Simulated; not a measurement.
# Hg2P2O7Li2, a composed functional: a self-consistent calculation at fixed positions

Program: an electronic-structure code (development build), plane waves with its own PAW datasets. The cell is a crystal's, with a point defect. It was generated, and needn't be a real material.

## Input

Lengths are in Å, energies in eV and positions fractional. Keys for the starting density, mixing and convergence are left out.

```yaml
crystal:
  lattice:
    - [4.660298, 0.016588, -0.009523]
    - [0.016588, 4.581595, 0.016254]
    - [-0.016688, 0.028483, 7.928218]
  atoms:
    - { symbol: Hg, position: [0.504261, 0.004885, 0.161693] }
    - { symbol: Hg, position: [0.007681, 0.508896, 0.841176] }
    - { symbol: P, position: [0.988409, 0.488785, 0.256793] }
    - { symbol: P, position: [0.505817, 0.997015, 0.735823] }
    - { symbol: O, position: [0.187439, 0.311004, 0.140208] }
    - { symbol: O, position: [0.315316, 0.819335, 0.860974] }
    - { symbol: O, position: [0.81721, 0.678283, 0.138677] }
    - { symbol: O, position: [0.678169, 0.178548, 0.863252] }
    - { symbol: O, position: [0.190073, 0.693943, 0.369507] }
    - { symbol: O, position: [0.695657, 0.807689, 0.633113] }
    - { symbol: O, position: [0.801, 0.304751, 0.368692] }
    - { symbol: Li, position: [0.492288, 0.504962, 0.504427] }
    - { symbol: Li, position: [0.002569, 0.003443, 0.503891] }
kpoints:
  mp_grid: { grid: [4, 4, 3], shift: [0.5, 0.5, 0.0] }
magnetization:
  spin_polarized: false
scf:
  occupations: { method: fermi_dirac, width: 0.0889 }
  lower_state_search: "off"
hamiltonian:
  pseudopotentials: { kind: paw }
  xc: { exchange: { pbe: 0.33, rpbe: 0.67 }, correlation: lda }
total_charge: 2
basis:
  ecutwfc: 420
```

## Result

- Free energy: -33848.6518 eV per cell, -2603.7424 eV per atom (its zero depends on the PAW datasets)
- Energy extrapolated to zero smearing: -33848.5811 eV per cell
- Valence electrons: 96
- k-points at the start of the run: 24
- Spin: not polarised

Electrons near each atom are the smooth valence density's integral over a sphere (radii in Å: Hg 1.40, P 1.39, O 0.95, Li 1.40). The spheres may overlap, only waves up to 11 Å⁻¹ are summed, and the values aren't ionic charges.

| Atom | Electrons |
|---|---|
| Hg 1 | 18.40 |
| Hg 2 | 18.37 |
| P 3 | 9.72 |
| P 4 | 8.32 |
| O 5 | 5.87 |
| O 6 | 5.81 |
| O 7 | 5.92 |
| O 8 | 5.80 |
| O 9 | 5.79 |
| O 10 | 5.90 |
| O 11 | 5.91 |
| Li 12 | 3.12 |
| Li 13 | 3.13 |

Long-wave Fourier components of the smooth valence density, as its integral over the cell times exp(-iG·r), in electrons:

| h k l | d, Å | Re | Im |
|---|---|---|---|
| 0 0 1 | 7.928 | 17.0 | -4.49 |
| 1 0 0 | 4.660 | 1.67 | 4.92 |
| 0 1 0 | 4.581 | -1.53 | 5.24 |
| 1 0 -1 | 4.025 | 1.37 | -13.6 |
| 1 0 1 | 4.010 | -3.54 | 6.61 |
| 0 1 1 | 3.979 | -4.07 | -13.1 |
| 0 0 2 | 3.964 | -18.1 | 5.02 |
| 0 1 -1 | 3.954 | 6.11 | 6.60 |
| 1 1 0 | 3.279 | -27.0 | 2.21 |
| 1 -1 0 | 3.255 | -35.0 | 2.51 |
| 1 1 1 | 3.032 | -21.6 | 3.83 |
| 1 1 -1 | 3.028 | -19.7 | -1.97 |
| 1 0 -2 | 3.026 | -4.75 | -20.8 |
| 1 -1 -1 | 3.020 | -12.2 | -0.35 |

This state isn't known to be the ground state.
